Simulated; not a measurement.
# Cd2F4, PBE: a self-consistent calculation at fixed positions

Program: an electronic-structure code (development build), plane waves with its own PAW datasets. The cell is strained, with displaced atoms. It was generated, and needn't be a real material.

## Input

Lengths are in Å, energies in eV and positions fractional. Keys for the starting density, mixing and convergence are left out.

```yaml
crystal:
  lattice:
    - [-2.705643, 5.567677, 2.87568]
    - [2.577371, 0.057997, 2.631415]
    - [2.652348, 2.765681, -0.01698]
  atoms:
    - { symbol: Cd, position: [0.009286, 0.00601, 0.998713] }
    - { symbol: Cd, position: [0.495011, 0.477915, 0.030032] }
    - { symbol: F, position: [0.122623, 0.390345, 0.244042] }
    - { symbol: F, position: [0.625358, 0.870511, 0.24343] }
    - { symbol: F, position: [0.373913, 0.143304, 0.726653] }
    - { symbol: F, position: [0.876572, 0.630099, 0.741633] }
kpoints:
  mp_grid: { grid: [3, 6, 6], shift: [0.5, 0.0, 0.5] }
magnetization:
  spin_polarized: false
scf:
  occupations: { method: fermi_dirac }
  lower_state_search: "off"
hamiltonian:
  pseudopotentials: { kind: paw }
  xc: pbe
basis:
  ecutwfc: 420
```

## Result

- Free energy: -19744.1341 eV per cell, -3290.6890 eV per atom (its zero depends on the PAW datasets)
- Energy extrapolated to zero smearing: -19744.1341 eV per cell
- Valence electrons: 68
- k-points at the start of the run: 54
- Spin: not polarised

Electrons near each atom are the smooth valence density's integral over a sphere (radii in Å: Cd 1.40, F 0.96). The spheres may overlap, only waves up to 11 Å⁻¹ are summed, and the values aren't ionic charges.

| Atom | Electrons |
|---|---|
| Cd 1 | 18.56 |
| Cd 2 | 18.56 |
| F 3 | 6.71 |
| F 4 | 6.70 |
| F 5 | 6.71 |
| F 6 | 6.69 |

Long-wave Fourier components of the smooth valence density, as its integral over the cell times exp(-iG·r), in electrons:

| h k l | d, Å | Re | Im |
|---|---|---|---|
| 1 0 0 | 6.418 | 0.14 | -1.58 |
| 1 0 1 | 3.293 | 0.62 | 1.96 |
| 2 0 0 | 3.209 | 28.1 | -0.75 |
| 0 1 1 | 3.177 | 0.48 | 0.84 |
| 0 1 0 | 3.174 | -0.72 | -2.24 |
| 0 0 1 | 3.138 | 26.8 | -2.53 |
| 1 1 1 | 3.106 | 27.6 | -1.47 |
| 1 -1 0 | 3.020 | 27.3 | -1.71 |
| 2 0 1 | 2.759 | 4.31 | -4.54 |
| 1 1 0 | 2.697 | 4.11 | 1.98 |
| 1 -1 -1 | 2.644 | 4.19 | 0.92 |
| 2 1 1 | 2.525 | 0.05 | -2.39 |
| 1 0 -1 | 2.504 | 0.48 | -3.06 |
| 2 -1 0 | 2.436 | -0.92 | 0.03 |

This state isn't known to be the ground state.
